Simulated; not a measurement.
# IrCe2In8, PBE: a self-consistent calculation at fixed positions

Program: an electronic-structure code (development build), plane waves with its own PAW datasets. The cell is disordered. It was generated, and needn't be a real material.

## Input

Lengths are in Å, energies in eV and positions fractional. Keys for the starting density, mixing and convergence are left out.

```yaml
crystal:
  lattice:
    - [6.349528, -0.341974, 2.209913]
    - [0.046419, 6.418457, 0.230002]
    - [-0.405678, -0.552212, 6.598513]
  atoms:
    - { symbol: Ir, position: [0.833064, 0.037523, 0.759448] }
    - { symbol: Ce, position: [0.362939, 0.930638, 0.810462] }
    - { symbol: Ce, position: [0.848926, 0.527568, 0.693987] }
    - { symbol: In, position: [0.371685, 0.374337, 0.067166] }
    - { symbol: In, position: [0.962191, 0.105934, 0.120521] }
    - { symbol: In, position: [0.164606, 0.165782, 0.433984] }
    - { symbol: In, position: [0.667248, 0.787427, 0.121352] }
    - { symbol: In, position: [0.317809, 0.460806, 0.67663] }
    - { symbol: In, position: [0.626172, 0.203391, 0.446592] }
    - { symbol: In, position: [0.265314, 0.743431, 0.38324] }
    - { symbol: In, position: [0.972546, 0.53834, 0.195605] }
kpoints:
  mp_grid: { grid: [3, 3, 3], shift: [0.0, 0.5, 0.0] }
magnetization:
  spin_polarized: false
scf:
  occupations: { method: fermi_dirac }
  lower_state_search: "off"
hamiltonian:
  pseudopotentials: { kind: paw }
  xc: pbe
basis:
  ecutwfc: 420
```

## Result

- Free energy: -69868.1180 eV per cell, -6351.6471 eV per atom (its zero depends on the PAW datasets)
- Energy extrapolated to zero smearing: -69867.8221 eV per cell
- Valence electrons: 145
- k-points at the start of the run: 14
- Spin: not polarised

Electrons near each atom are the smooth valence density's integral over a sphere (radii in Å: Ir 1.40, Ce 1.40, In 1.40). The spheres may overlap, only waves up to 11 Å⁻¹ are summed, and the values aren't ionic charges.

| Atom | Electrons |
|---|---|
| Ir 1 | 15.77 |
| Ce 2 | 9.34 |
| Ce 3 | 9.33 |
| In 4 | 11.56 |
| In 5 | 11.68 |
| In 6 | 11.65 |
| In 7 | 11.57 |
| In 8 | 11.69 |
| In 9 | 11.57 |
| In 10 | 11.62 |
| In 11 | 11.61 |

Long-wave Fourier components of the smooth valence density, as its integral over the cell times exp(-iG·r), in electrons:

| h k l | d, Å | Re | Im |
|---|---|---|---|
| 1 0 0 | 6.475 | 7.67 | -3.32 |
| 0 1 0 | 6.414 | 4.05 | -11.3 |
| 0 0 1 | 6.377 | -2.83 | -3.84 |
| 1 0 1 | 5.324 | -3.84 | 4.77 |
| 0 1 -1 | 4.617 | -2.05 | 1.94 |
| 1 -1 0 | 4.603 | 5.31 | 18.4 |
| 1 1 0 | 4.512 | 2.75 | 10.2 |
| 0 1 1 | 4.433 | 3.89 | 13.8 |
| 1 -1 1 | 4.202 | 12.8 | 11.6 |
| 1 0 -1 | 4.028 | 7.00 | 16.4 |
| 1 1 1 | 3.999 | -17.9 | 7.07 |
| 1 1 -1 | 3.432 | -1.13 | -7.07 |
| 1 -1 -1 | 3.391 | 20.6 | 7.71 |
| 2 0 1 | 3.268 | -8.57 | 2.24 |

This state isn't known to be the ground state.
